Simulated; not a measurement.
# Au4Tb4PtMn3, r2SCAN: a self-consistent calculation at fixed positions

Program: an electronic-structure code (development build), plane waves with its own PAW datasets. The cell is a stack of two films. It was generated, and needn't be a real material.

## Input

Lengths are in Å, energies in eV and positions fractional. Keys for the starting density, mixing and convergence are left out.

```yaml
crystal:
  lattice:
    - [3.754926, 0.039242, 0.018423]
    - [0.039242, 3.811156, 0.069891]
    - [0.092244, 0.349945, 19.493624]
  atoms:
    - { symbol: Au, position: [0.88309, 0.49292, 0.043989] }
    - { symbol: Au, position: [0.844242, 0.472804, 0.228247] }
    - { symbol: Au, position: [0.861472, 0.479587, 0.404987] }
    - { symbol: Au, position: [0.86586, 0.504633, 0.584888] }
    - { symbol: Tb, position: [0.357726, 0.004452, 0.136952] }
    - { symbol: Tb, position: [0.363731, 0.959461, 0.317965] }
    - { symbol: Tb, position: [0.371898, 0.00417, 0.492457] }
    - { symbol: Tb, position: [0.331782, 0.997253, 0.670093] }
    - { symbol: Pt, position: [0.870704, 0.474567, 0.912451] }
    - { symbol: Mn, position: [0.889044, 0.995867, 0.795965] }
    - { symbol: Mn, position: [0.379517, 0.470653, 0.811311] }
    - { symbol: Mn, position: [0.373578, 0.007545, 0.917239] }
kpoints:
  mp_grid: { grid: [5, 5, 1], shift: [0.5, 0.0, 0.5] }
magnetization:
  spin_polarized: false
scf:
  occupations: { method: gaussian, width: 0.1258 }
  lower_state_search: standard
hamiltonian:
  pseudopotentials: { kind: paw }
  xc: r2scan
basis:
  ecutwfc: 500
```

## Result

- Free energy: -116706.8893 eV per cell, -9725.5741 eV per atom (its zero depends on the PAW datasets)
- Energy extrapolated to zero smearing: -116706.7559 eV per cell
- Valence electrons: 215
- k-points at the start of the run: 13
- Spin: not polarised

Electrons near each atom are the smooth valence density's integral over a sphere (radii in Å: Au 1.40, Tb 1.40, Pt 1.40, Mn 1.40). The spheres may overlap, only waves up to 11 Å⁻¹ are summed, and the values aren't ionic charges.

| Atom | Electrons |
|---|---|
| Au 1 | 17.83 |
| Au 2 | 17.87 |
| Au 3 | 17.89 |
| Au 4 | 17.89 |
| Tb 5 | 16.69 |
| Tb 6 | 16.75 |
| Tb 7 | 16.75 |
| Tb 8 | 16.74 |
| Pt 9 | 17.01 |
| Mn 10 | 14.17 |
| Mn 11 | 14.26 |
| Mn 12 | 14.16 |

Long-wave Fourier components of the smooth valence density, as its integral over the cell times exp(-iG·r), in electrons:

| h k l | d, Å | Re | Im |
|---|---|---|---|
| 0 0 1 | 19.483 | 3.55 | 4.26 |
| 0 0 2 | 9.742 | -0.25 | 14.6 |
| 0 0 3 | 6.494 | -13.2 | 11.2 |
| 0 0 4 | 4.871 | -16.8 | -3.81 |
| 0 0 5 | 3.897 | 0.35 | -6.45 |
| 0 1 0 | 3.809 | -2.98 | -6.02 |
| 0 1 1 | 3.764 | -8.27 | 2.73 |
| 1 0 0 | 3.754 | 4.44 | 0.51 |
| 0 1 -1 | 3.713 | -12.0 | -11.0 |
| 1 0 1 | 3.693 | 12.8 | 4.83 |
| 1 0 -1 | 3.680 | -0.72 | 5.79 |
| 0 1 2 | 3.591 | -13.9 | -7.09 |
| 1 0 2 | 3.514 | 4.63 | 8.46 |
| 0 1 -2 | 3.505 | -17.5 | 4.52 |

This state isn't known to be the ground state.
